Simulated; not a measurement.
# Te2Au2Rb2Mg, a composed functional: a self-consistent calculation at fixed positions

Program: an electronic-structure code (development build), plane waves with its own PAW datasets. The cell is a crystal's, with a point defect. It was generated, and needn't be a real material.

## Input

Lengths are in Å, energies in eV and positions fractional. Keys for the starting density, mixing and convergence are left out.

```yaml
crystal:
  lattice:
    - [6.005325, -0.021404, 0.010625]
    - [-0.01831, 5.204994, 0.023835]
    - [0.012897, 0.033818, 7.445871]
  atoms:
    - { symbol: Te, position: [0.263054, 0.018307, 0.290666] }
    - { symbol: Te, position: [0.761344, 0.995082, 0.702952] }
    - { symbol: Au, position: [0.987713, 0.015842, 0.006315] }
    - { symbol: Au, position: [0.484497, 0.0179, 0.001656] }
    - { symbol: Rb, position: [0.260505, 0.496822, 0.702427] }
    - { symbol: Rb, position: [0.787081, 0.47842, 0.304145] }
    - { symbol: Mg, position: [0.168723, 0.697151, 0.109277] }
kpoints:
  mp_grid: { grid: [2, 2, 2], shift: [0, 0, 0] }
magnetization:
  spin_polarized: false
scf:
  occupations: { method: fermi_dirac }
hamiltonian:
  pseudopotentials: { kind: paw }
  xc:
    exchange: hjs_pbesol
    correlation: pbesol
    exx: { coeff: 0.239, omega: 0.185 }
basis:
  ecutwfc: 420
```

## Result

The hybrid ran on the mesh above. Its free energy and density were then corrected to a 3×4×3 mesh, by adding the change that a PBEsol run showed between the two meshes.

- Free energy: -48322.4893 eV per cell, -6903.2128 eV per atom (its zero depends on the PAW datasets)
- Valence electrons: 98
- k-points at the start of the run: 8
- Spin: not polarised

Electrons near each atom are the smooth valence density's integral over a sphere (radii in Å: Te 1.40, Au 1.40, Rb 1.40, Mg 1.40). The spheres may overlap, only waves up to 11 Å⁻¹ are summed, and the values aren't ionic charges.

| Atom | Electrons |
|---|---|
| Te 1 | 14.38 |
| Te 2 | 14.11 |
| Au 3 | 18.04 |
| Au 4 | 17.91 |
| Rb 5 | 7.46 |
| Rb 6 | 7.47 |
| Mg 7 | 9.94 |

Long-wave Fourier components of the smooth valence density, as its integral over the cell times exp(-iG·r), in electrons:

| h k l | d, Å | Re | Im |
|---|---|---|---|
| 0 0 1 | 7.446 | 29.5 | -6.64 |
| 1 0 0 | 6.005 | 5.43 | -8.20 |
| 0 1 0 | 5.205 | 42.1 | 2.65 |
| 1 0 1 | 4.682 | -14.1 | -9.60 |
| 1 0 -1 | 4.666 | 19.9 | -3.72 |
| 0 1 1 | 4.284 | 27.0 | 4.08 |
| 0 1 -1 | 4.248 | 21.9 | 2.83 |
| 1 -1 0 | 3.947 | -7.69 | -1.71 |
| 1 1 0 | 3.919 | 3.19 | 5.98 |
| 0 0 2 | 3.723 | 1.70 | -9.47 |
| 1 -1 -1 | 3.494 | 24.4 | -8.97 |
| 1 1 1 | 3.481 | -21.5 | 3.41 |
| 1 -1 1 | 3.481 | -35.6 | 5.20 |
| 1 1 -1 | 3.455 | 29.9 | 4.51 |

This state isn't known to be the ground state.
